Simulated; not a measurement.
# SeSb2Br6, PBE: a self-consistent calculation at fixed positions

Program: an electronic-structure code (development build), plane waves with its own PAW datasets. The cell is a known structure type with other elements put in, at an estimated volume. It was generated, and needn't be a real material.

## Input

Lengths are in Å, energies in eV and positions fractional. Keys for the starting density, mixing and convergence are left out.

```yaml
crystal:
  lattice:
    - [0.0, 4.949742, 4.949742]
    - [4.949742, 0.0, 4.949742]
    - [4.949742, 4.949742, 0.0]
  atoms:
    - { symbol: Se, position: [0.0, 0.0, 0.0] }
    - { symbol: Sb, position: [0.25, 0.25, 0.25] }
    - { symbol: Sb, position: [0.75, 0.75, 0.75] }
    - { symbol: Br, position: [0.76, 0.24, 0.24] }
    - { symbol: Br, position: [0.24, 0.76, 0.24] }
    - { symbol: Br, position: [0.24, 0.76, 0.76] }
    - { symbol: Br, position: [0.76, 0.24, 0.76] }
    - { symbol: Br, position: [0.24, 0.24, 0.76] }
    - { symbol: Br, position: [0.76, 0.76, 0.24] }
kpoints:
  mp_grid: { grid: [3, 3, 3], shift: [0.0, 0.0, 0.0] }
magnetization:
  spin_polarized: false
scf:
  occupations: { method: fermi_dirac }
  lower_state_search: "off"
hamiltonian:
  pseudopotentials: { kind: paw }
  xc: pbe
basis:
  ecutwfc: 420
```

## Result

- Free energy: -35133.4656 eV per cell, -3903.7184 eV per atom (its zero depends on the PAW datasets)
- Energy extrapolated to zero smearing: -35133.3230 eV per cell
- Valence electrons: 88
- k-points at the start of the run: 4
- Spin: not polarised

Electrons near each atom are the smooth valence density's integral over a sphere (radii in Å: Se 1.40, Sb 1.40, Br 1.40). The spheres may overlap, only waves up to 11 Å⁻¹ are summed, and the values aren't ionic charges.

| Atom | Electrons |
|---|---|
| Se 1 | 15.45 |
| Sb 2 | 12.74 |
| Sb 3 | 12.74 |
| Br 4 | 6.08 |
| Br 5 | 6.08 |
| Br 6 | 6.08 |
| Br 7 | 6.08 |
| Br 8 | 6.08 |
| Br 9 | 6.08 |

Long-wave Fourier components of the smooth valence density, as its integral over the cell times exp(-iG·r), in electrons:

| h k l | d, Å | Re | Im |
|---|---|---|---|
| 0 0 1 | 5.715 | 16.0 | 0.00 |
| 0 1 0 | 5.715 | 16.0 | 0.00 |
| 1 0 0 | 5.715 | 16.0 | 0.00 |
| 1 1 1 | 5.715 | 16.0 | 0.00 |
| 0 1 1 | 4.950 | -0.30 | 0.00 |
| 1 0 1 | 4.950 | -0.30 | 0.00 |
| 1 1 0 | 4.950 | -0.30 | 0.00 |
| 0 1 -1 | 3.500 | 24.1 | 0.00 |
| 1 0 -1 | 3.500 | 24.1 | 0.00 |
| 1 1 2 | 3.500 | 24.1 | 0.00 |
| 1 2 1 | 3.500 | 24.1 | 0.00 |
| 1 -1 0 | 3.500 | 24.1 | 0.00 |
| 2 1 1 | 3.500 | 24.1 | 0.00 |
| 0 1 2 | 2.985 | 10.3 | 0.00 |

This state isn't known to be the ground state.
